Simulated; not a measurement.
# O8Mo2Hg2, a composed functional: a self-consistent calculation at fixed positions

Program: an electronic-structure code (development build), plane waves with its own PAW datasets. The cell is strained, with displaced atoms. It was generated, and needn't be a real material.

## Input

Lengths are in Å, energies in eV and positions fractional. Keys for the starting density, mixing and convergence are left out.

```yaml
crystal:
  lattice:
    - [-0.06797, 5.998835, -0.031598]
    - [5.697906, -3.06274, -0.044743]
    - [2.012346, 0.002964, -4.834118]
  atoms:
    - { symbol: O, position: [0.190814, 0.199495, 0.969461] }
    - { symbol: O, position: [0.975129, 0.787889, 0.520373] }
    - { symbol: O, position: [0.824537, 0.812665, 0.033562] }
    - { symbol: O, position: [0.018256, 0.207543, 0.466002] }
    - { symbol: O, position: [0.488096, 0.237428, 0.529213] }
    - { symbol: O, position: [0.248741, 0.770944, 0.003461] }
    - { symbol: O, position: [0.520484, 0.76928, 0.470328] }
    - { symbol: O, position: [0.746808, 0.237285, 0.012523] }
    - { symbol: Mo, position: [0.167496, 0.969061, 0.760449] }
    - { symbol: Mo, position: [0.80446, 0.996725, 0.244246] }
    - { symbol: Hg, position: [0.518181, 0.512881, 0.989502] }
    - { symbol: Hg, position: [0.987702, 0.494312, 0.516937] }
kpoints:
  mp_grid: { grid: [4, 4, 4], shift: [0.5, 0.0, 0.0] }
magnetization:
  spin_polarized: false
scf:
  occupations: { method: gaussian, width: 0.0262 }
  lower_state_search: "off"
hamiltonian:
  pseudopotentials: { kind: paw }
  xc: { exchange: b88, correlation: pbe }
basis:
  ecutwfc: 420
```

## Result

- Free energy: -42198.6911 eV per cell, -3516.5576 eV per atom (its zero depends on the PAW datasets)
- Energy extrapolated to zero smearing: -42198.6911 eV per cell
- Valence electrons: 116
- k-points at the start of the run: 32
- Spin: not polarised

Electrons near each atom are the smooth valence density's integral over a sphere (radii in Å: O 0.95, Mo 1.40, Hg 1.40). The spheres may overlap, only waves up to 11 Å⁻¹ are summed, and the values aren't ionic charges.

| Atom | Electrons |
|---|---|
| O 1 | 5.66 |
| O 2 | 5.75 |
| O 3 | 5.80 |
| O 4 | 5.66 |
| O 5 | 5.57 |
| O 6 | 5.70 |
| O 7 | 5.76 |
| O 8 | 5.64 |
| Mo 9 | 13.51 |
| Mo 10 | 13.88 |
| Hg 11 | 18.60 |
| Hg 12 | 18.72 |

Long-wave Fourier components of the smooth valence density, as its integral over the cell times exp(-iG·r), in electrons:

| h k l | d, Å | Re | Im |
|---|---|---|---|
| 1 -1 0 | 5.253 | 11.5 | -1.92 |
| 0 1 0 | 5.205 | -2.94 | 2.74 |
| 1 0 0 | 5.141 | 13.4 | 4.22 |
| 0 0 1 | 4.812 | 1.20 | 1.66 |
| 0 1 1 | 4.535 | 2.23 | -1.56 |
| 1 -1 -1 | 3.940 | 4.93 | 0.09 |
| 1 0 1 | 3.937 | -6.29 | 1.13 |
| 1 -1 1 | 3.255 | 41.2 | -1.13 |
| 1 0 -1 | 3.203 | -37.9 | -1.64 |
| 1 -2 -1 | 3.083 | -40.1 | -0.05 |
| 1 1 1 | 3.036 | 40.0 | 0.58 |
| 1 -2 0 | 3.036 | 6.22 | -0.89 |
| 2 -1 0 | 2.999 | -28.6 | -0.50 |
| 0 1 -1 | 2.994 | 1.39 | 3.89 |

This state isn't known to be the ground state.
